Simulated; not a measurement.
# La2MgH6B2, a composed functional: a self-consistent calculation at fixed positions

Program: an electronic-structure code (development build), plane waves with its own PAW datasets. The cell is a known structure type with other elements put in, at an estimated volume. It was generated, and needn't be a real material.

## Input

Lengths are in Å, energies in eV and positions fractional. Keys for the starting density, mixing and convergence are left out.

```yaml
crystal:
  lattice:
    - [0.0, 5.101812, 0.0]
    - [4.473816, -2.550906, 0.0]
    - [2.898099, 0.0, -5.295463]
  atoms:
    - { symbol: La, position: [0.2895, 0.579, 0.183] }
    - { symbol: La, position: [0.7105, 0.421, 0.817] }
    - { symbol: Mg, position: [0.5, 0.0, 0.5] }
    - { symbol: H, position: [0.7427, 0.9546, 0.7681] }
    - { symbol: H, position: [0.7881, 0.0454, 0.2319] }
    - { symbol: H, position: [0.2573, 0.0454, 0.2319] }
    - { symbol: H, position: [0.2119, 0.9546, 0.7681] }
    - { symbol: H, position: [0.2305, 0.461, 0.666] }
    - { symbol: H, position: [0.7695, 0.539, 0.334] }
    - { symbol: B, position: [0.065, 0.13, 0.738] }
    - { symbol: B, position: [0.935, 0.87, 0.262] }
kpoints:
  mp_grid: { grid: [4, 5, 4], shift: [0.5, 0.0, 0.0] }
magnetization:
  spin_polarized: false
scf:
  occupations: { method: fermi_dirac, width: 0.0115 }
  lower_state_search: "off"
hamiltonian:
  pseudopotentials: { kind: paw }
  xc: { exchange: r2scan, correlation: pbe }
basis:
  ecutwfc: 500
```

## Result

- Free energy: -14861.8839 eV per cell, -1351.0804 eV per atom (its zero depends on the PAW datasets)
- Energy extrapolated to zero smearing: -14861.8830 eV per cell
- Valence electrons: 44
- k-points at the start of the run: 40
- Spin: not polarised

Electrons near each atom are the smooth valence density's integral over a sphere (radii in Å: La 1.40, Mg 1.40, H 0.66, B 1.15). The spheres may overlap, only waves up to 11 Å⁻¹ are summed, and the values aren't ionic charges.

| Atom | Electrons |
|---|---|
| La 1 | 8.30 |
| La 2 | 8.30 |
| Mg 3 | 9.11 |
| H 4 | 0.71 |
| H 5 | 0.71 |
| H 6 | 0.71 |
| H 7 | 0.71 |
| H 8 | 0.72 |
| H 9 | 0.72 |
| B 10 | 2.87 |
| B 11 | 2.87 |

Long-wave Fourier components of the smooth valence density, as its integral over the cell times exp(-iG·r), in electrons:

| h k l | d, Å | Re | Im |
|---|---|---|---|
| 0 0 1 | 5.295 | -3.32 | 0.00 |
| 0 1 1 | 4.288 | -3.87 | 0.00 |
| 1 0 0 | 4.278 | -6.95 | 0.00 |
| 1 -1 0 | 4.278 | -6.94 | 0.00 |
| 0 1 0 | 3.925 | 1.89 | 0.00 |
| 1 0 1 | 3.857 | -0.94 | 0.00 |
| 1 -1 -1 | 3.857 | -0.92 | 0.00 |
| 1 0 -1 | 2.969 | 10.6 | 0.00 |
| 1 -1 1 | 2.969 | 10.6 | 0.00 |
| 0 1 2 | 2.947 | 9.86 | 0.00 |
| 0 0 2 | 2.648 | -2.62 | 0.00 |
| 0 1 -1 | 2.610 | -11.7 | 0.00 |
| 1 1 1 | 2.575 | 13.4 | 0.00 |
| 1 -2 -1 | 2.575 | 13.4 | 0.00 |

This state isn't known to be the ground state.
